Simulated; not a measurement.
# BaGd2CoO5, PBE: a self-consistent calculation at fixed positions

Program: an electronic-structure code (development build), plane waves with its own PAW datasets. The cell is strained, with displaced atoms. It was generated, and needn't be a real material.

## Input

Lengths are in Å, energies in eV and positions fractional. Keys for the starting density, mixing and convergence are left out.

```yaml
crystal:
  lattice:
    - [-0.092471, 6.150944, -0.082991]
    - [3.821488, -0.059491, -0.013867]
    - [1.885879, 3.12801, -6.001966]
  atoms:
    - { symbol: Ba, position: [0.017427, 0.024045, 0.971588] }
    - { symbol: Gd, position: [0.705127, 0.210085, 0.57958], spin: 7.0 }
    - { symbol: Gd, position: [0.275621, 0.809502, 0.411899], spin: -7.0 }
    - { symbol: Co, position: [0.50169, 0.500788, 0.009575], spin: 3.0 }
    - { symbol: O, position: [0.489631, 0.012762, 0.003281] }
    - { symbol: O, position: [0.090412, 0.364118, 0.291306] }
    - { symbol: O, position: [0.605141, 0.327988, 0.298538] }
    - { symbol: O, position: [0.905411, 0.643557, 0.691976] }
    - { symbol: O, position: [0.410287, 0.641891, 0.698717] }
kpoints:
  mp_grid: { grid: [4, 5, 3], shift: [0.5, 0.0, 0.0] }
magnetization:
  spin_polarized: true
scf:
  occupations: { method: fermi_dirac }
hamiltonian:
  pseudopotentials: { kind: paw }
  xc: pbe
basis:
  ecutwfc: 420
```

## Result

- Free energy: -32588.2057 eV per cell, -3620.9117 eV per atom (its zero depends on the PAW datasets)
- Energy extrapolated to zero smearing: -32588.1771 eV per cell
- Valence electrons: 93
- k-points at the start of the run: 30
- Spin: collinear
- Total spin moment of the cell: about 2.9 μB

Electrons near each atom are the smooth valence density's integral over a sphere (radii in Å: Ba 1.40, Gd 1.40, Co 1.39, O 0.95). The spheres may overlap, only waves up to 11 Å⁻¹ are summed, and the values aren't ionic charges. The spin moments are the program's own, from other spheres that don't overlap.

| Atom | Electrons | Spin moment, μB |
|---|---|---|
| Ba 1 | 7.34 | 0.00 |
| Gd 2 | 15.78 | 6.77 |
| Gd 3 | 15.77 | -6.72 |
| Co 4 | 16.62 | 2.26 |
| O 5 | 5.70 | 0.18 |
| O 6 | 5.61 | 0.07 |
| O 7 | 5.59 | 0.07 |
| O 8 | 5.63 | 0.05 |
| O 9 | 5.59 | 0.06 |

Long-wave Fourier components of the smooth valence density, as its integral over the cell times exp(-iG·r), in electrons:

| h k l | d, Å | Re | Im |
|---|---|---|---|
| 0 0 1 | 5.952 | -4.92 | -0.69 |
| 1 0 1 | 5.524 | -22.5 | -0.42 |
| 1 0 0 | 5.402 | -20.3 | -0.76 |
| 0 1 1 | 3.646 | -10.5 | -0.50 |
| 0 1 0 | 3.629 | -8.66 | -1.86 |
| 1 0 2 | 3.376 | 2.76 | 4.06 |
| 1 0 -1 | 3.293 | 1.13 | -1.64 |
| 1 -1 0 | 3.290 | -11.4 | -3.32 |
| 1 1 1 | 3.201 | -9.46 | -1.64 |
| 2 0 1 | 3.074 | 23.2 | 2.55 |
| 0 0 2 | 2.976 | 15.6 | -0.85 |
| 1 -1 1 | 2.889 | 27.7 | 3.68 |
| 1 -1 -1 | 2.870 | 29.5 | 0.09 |
| 1 1 2 | 2.844 | 27.9 | 0.03 |

This state isn't known to be the ground state.
